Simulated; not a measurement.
# S2CuSc, a composed functional: a self-consistent calculation at fixed positions

Program: an electronic-structure code (development build), plane waves with its own PAW datasets. The cell is strained, with displaced atoms. It was generated, and needn't be a real material.

## Input

Lengths are in Å, energies in eV and positions fractional. Keys for the starting density, mixing and convergence are left out.

```yaml
crystal:
  lattice:
    - [1.906896, 3.299444, -0.000158]
    - [-1.904922, 3.298304, -0.000996]
    - [0.001369, -0.001088, 6.230754]
  atoms:
    - { symbol: S, position: [0.37779, 0.294097, 0.762452], spin: 0.0 }
    - { symbol: S, position: [0.662923, 0.710453, 0.256584], spin: 0.0 }
    - { symbol: Cu, position: [0.262379, 0.430147, 0.420104], spin: 1.0 }
    - { symbol: Sc, position: [0.988563, 0.998398, 0.016423], spin: 0.0 }
kpoints:
  mp_grid: { grid: [3, 3, 2], shift: [0, 0, 0] }
magnetization:
  spin_polarized: true
scf:
  occupations: { method: cold, width: 0.1603 }
hamiltonian:
  pseudopotentials: { kind: paw }
  xc:
    exchange: pbe
    correlation: pbe
    exx: { coeff: 0.359, omega: 0.152 }
basis:
  ecutwfc: 420
```

## Result

The hybrid ran on the mesh above. Its free energy and density were then corrected to a 5×6×3 mesh, by adding the change that a PBE run showed between the two meshes.

- Free energy: -10571.2610 eV per cell, -2642.8153 eV per atom (its zero depends on the PAW datasets)
- Valence electrons: 42
- k-points at the start of the run: 10
- Spin: collinear, with every site's spin moment under 0.01 μB

Electrons near each atom are the smooth valence density's integral over a sphere (radii in Å: S 1.32, Cu 1.40, Sc 1.40). The spheres may overlap, only waves up to 11 Å⁻¹ are summed, and the values aren't ionic charges.

| Atom | Electrons |
|---|---|
| S 1 | 5.43 |
| S 2 | 5.53 |
| Cu 3 | 18.71 |
| Sc 4 | 9.32 |

Long-wave Fourier components of the smooth valence density, as the integral over the cell of the density times exp(-iG·r), in electrons:

| h k l | d, Å | Re | Im |
|---|---|---|---|
| 0 0 1 | 6.231 | -6.15 | -9.35 |
| 1 0 0 | 3.301 | 1.62 | -14.2 |
| 0 1 0 | 3.300 | -8.73 | -6.35 |
| 1 1 0 | 3.299 | -2.40 | 15.3 |
| 0 0 2 | 3.115 | 8.59 | 11.9 |
| 1 0 1 | 2.917 | 3.80 | 12.3 |
| 1 0 -1 | 2.917 | 9.81 | 13.4 |
| 0 1 -1 | 2.917 | 15.5 | -0.46 |
| 1 1 -1 | 2.916 | 7.80 | -13.5 |
| 0 1 1 | 2.915 | 19.4 | 10.8 |
| 1 1 1 | 2.915 | 13.0 | -8.63 |
| 1 0 2 | 2.266 | 16.5 | -8.66 |
| 0 1 -2 | 2.266 | -5.58 | 7.80 |
| 1 0 -2 | 2.266 | -5.11 | -4.64 |

This state isn't known to be the ground state.
